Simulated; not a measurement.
# GeBaTe6, PBE: a self-consistent calculation at fixed positions

Program: an electronic-structure code (development build), plane waves with its own PAW datasets. The cell is a known structure type with other elements put in, at an estimated volume. It was generated, and needn't be a real material.

## Input

Lengths are in Å, energies in eV and positions fractional. Keys for the starting density, mixing and convergence are left out.

```yaml
crystal:
  lattice:
    - [6.232946, 0.0, 0.0]
    - [-0.864227, 6.172742, 0.0]
    - [-0.864227, -0.99365, 6.092239]
  atoms:
    - { symbol: Ge, position: [0.0, 0.0, 0.0] }
    - { symbol: Ba, position: [0.5, 0.5, 0.5] }
    - { symbol: Te, position: [0.746, 0.746, 0.085] }
    - { symbol: Te, position: [0.085, 0.746, 0.746] }
    - { symbol: Te, position: [0.746, 0.085, 0.746] }
    - { symbol: Te, position: [0.254, 0.254, 0.915] }
    - { symbol: Te, position: [0.254, 0.915, 0.254] }
    - { symbol: Te, position: [0.915, 0.254, 0.254] }
kpoints:
  mp_grid: { grid: [3, 3, 3], shift: [0.0, 0.0, 0.0] }
magnetization:
  spin_polarized: false
scf:
  occupations: { method: fermi_dirac }
  lower_state_search: "off"
hamiltonian:
  pseudopotentials: { kind: paw }
  xc: pbe
basis:
  ecutwfc: 420
```

## Result

- Free energy: -52116.2755 eV per cell, -6514.5344 eV per atom (its zero depends on the PAW datasets)
- Energy extrapolated to zero smearing: -52116.1957 eV per cell
- Valence electrons: 120
- k-points at the start of the run: 6
- Spin: not polarised

Electrons near each atom are the smooth valence density's integral over a sphere (radii in Å: Ge 1.40, Ba 1.40, Te 1.40). The spheres may overlap, only waves up to 11 Å⁻¹ are summed, and the values aren't ionic charges.

| Atom | Electrons |
|---|---|
| Ge 1 | 15.08 |
| Ba 2 | 7.34 |
| Te 3 | 14.28 |
| Te 4 | 14.28 |
| Te 5 | 14.28 |
| Te 6 | 14.28 |
| Te 7 | 14.28 |
| Te 8 | 14.28 |

Long-wave Fourier components of the smooth valence density, as its integral over the cell times exp(-iG·r), in electrons:

| h k l | d, Å | Re | Im |
|---|---|---|---|
| 0 1 0 | 6.092 | 27.5 | 0.00 |
| 1 0 0 | 6.092 | 27.5 | 0.00 |
| 0 0 1 | 6.092 | 27.5 | 0.00 |
| 1 0 -1 | 4.703 | 16.2 | 0.00 |
| 1 -1 0 | 4.703 | 16.2 | 0.00 |
| 0 1 -1 | 4.703 | 16.2 | 0.00 |
| 1 1 0 | 3.998 | 15.6 | 0.00 |
| 1 0 1 | 3.998 | 15.6 | 0.00 |
| 0 1 1 | 3.998 | 15.6 | 0.00 |
| 1 1 -1 | 3.723 | 25.7 | 0.00 |
| 1 -1 1 | 3.723 | 25.7 | 0.00 |
| 1 -1 -1 | 3.723 | 25.7 | 0.00 |
| 1 1 1 | 3.059 | -44.3 | 0.00 |
| 0 2 0 | 3.046 | -15.6 | 0.00 |

This state isn't known to be the ground state.
